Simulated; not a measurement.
# Pu2Si4, PBE +U: a self-consistent calculation at fixed positions

Program: an electronic-structure code (development build), plane waves with its own PAW datasets. The cell is a known structure type with other elements put in, at an estimated volume. It was generated, and needn't be a real material.

## Input

Lengths are in Å, energies in eV and positions fractional. Keys for the starting density, mixing and convergence are left out.

```yaml
crystal:
  lattice:
    - [0.0, 4.0520224, 0.0]
    - [4.0520224, 0.0, 0.0]
    - [2.0260112, 2.0260112, -7.04439116]
  atoms:
    - { symbol: Pu, position: [0.0, 0.0, 0.0], spin: 5.0 }
    - { symbol: Pu, position: [0.75, 0.25, 0.5], spin: 5.0 }
    - { symbol: Si, position: [0.4165, 0.4165, 0.167], spin: 0.0 }
    - { symbol: Si, position: [0.1665, 0.6665, 0.667], spin: 0.0 }
    - { symbol: Si, position: [0.3335, 0.8335, 0.333], spin: 0.0 }
    - { symbol: Si, position: [0.5835, 0.5835, 0.833], spin: 0.0 }
kpoints:
  mp_grid: { grid: [5, 5, 3], shift: [0.0, 0.0, 0.0] }
magnetization:
  spin_polarized: true
scf:
  occupations: { method: fermi_dirac, width: 0.0536 }
  lower_state_search: full
hamiltonian:
  pseudopotentials: { kind: paw }
  xc: pbe
  hubbard:
    projectors: all-electron-ortho-atomic
    sites: [{ species: Pu, l: f, u_eff: 2.67 }]
basis:
  ecutwfc: 420
```

## Result

- Free energy: -32687.5695 eV per cell, -5447.9282 eV per atom (its zero depends on the PAW datasets)
- Energy extrapolated to zero smearing: -32687.5613 eV per cell
- Valence electrons: 48
- k-points at the start of the run: 38 (the crystal's symmetry wasn't imposed)
- Spin: collinear
- Total spin moment of the cell: about 0.0 μB

Electrons near each atom are the smooth valence density's integral over a sphere (radii in Å: Pu 1.40, Si 1.40). The spheres may overlap, only waves up to 11 Å⁻¹ are summed, and the values aren't ionic charges. The spin moments are the program's own, from other spheres that don't overlap.

| Atom | Electrons | Spin moment, μB |
|---|---|---|
| Pu 1 | 13.37 | -5.15 |
| Pu 2 | 13.37 | 5.16 |
| Si 3 | 3.65 | 0.00 |
| Si 4 | 3.65 | 0.00 |
| Si 5 | 3.65 | 0.00 |
| Si 6 | 3.65 | 0.00 |

Long-wave Fourier components of the smooth valence density, as the integral over the cell of the density times exp(-iG·r), in electrons:

| h k l | d, Å | Re | Im |
|---|---|---|---|
| 0 1 0 | 3.894 | 6.67 | -6.67 |
| 0 1 1 | 3.894 | 6.67 | 6.68 |
| 1 0 0 | 3.894 | 6.68 | 6.68 |
| 1 0 1 | 3.894 | 6.68 | -6.67 |
| 0 0 2 | 3.522 | 14.8 | 0.01 |
| 0 1 2 | 3.068 | 7.68 | -7.67 |
| 0 1 -1 | 3.068 | 7.69 | 7.67 |
| 1 0 2 | 3.068 | 7.67 | 7.69 |
| 1 0 -1 | 3.068 | 7.68 | -7.68 |
| 1 1 1 | 2.865 | 0.00 | 0.02 |
| 1 1 0 | 2.654 | 13.9 | 0.00 |
| 1 1 2 | 2.654 | 13.9 | 0.01 |
| 1 -1 1 | 2.654 | 13.9 | 0.01 |
| 1 -1 -1 | 2.654 | 13.9 | 0.00 |

This state isn't known to be the ground state. An open f shell has many self-consistent states, and a run often ends in a higher one.
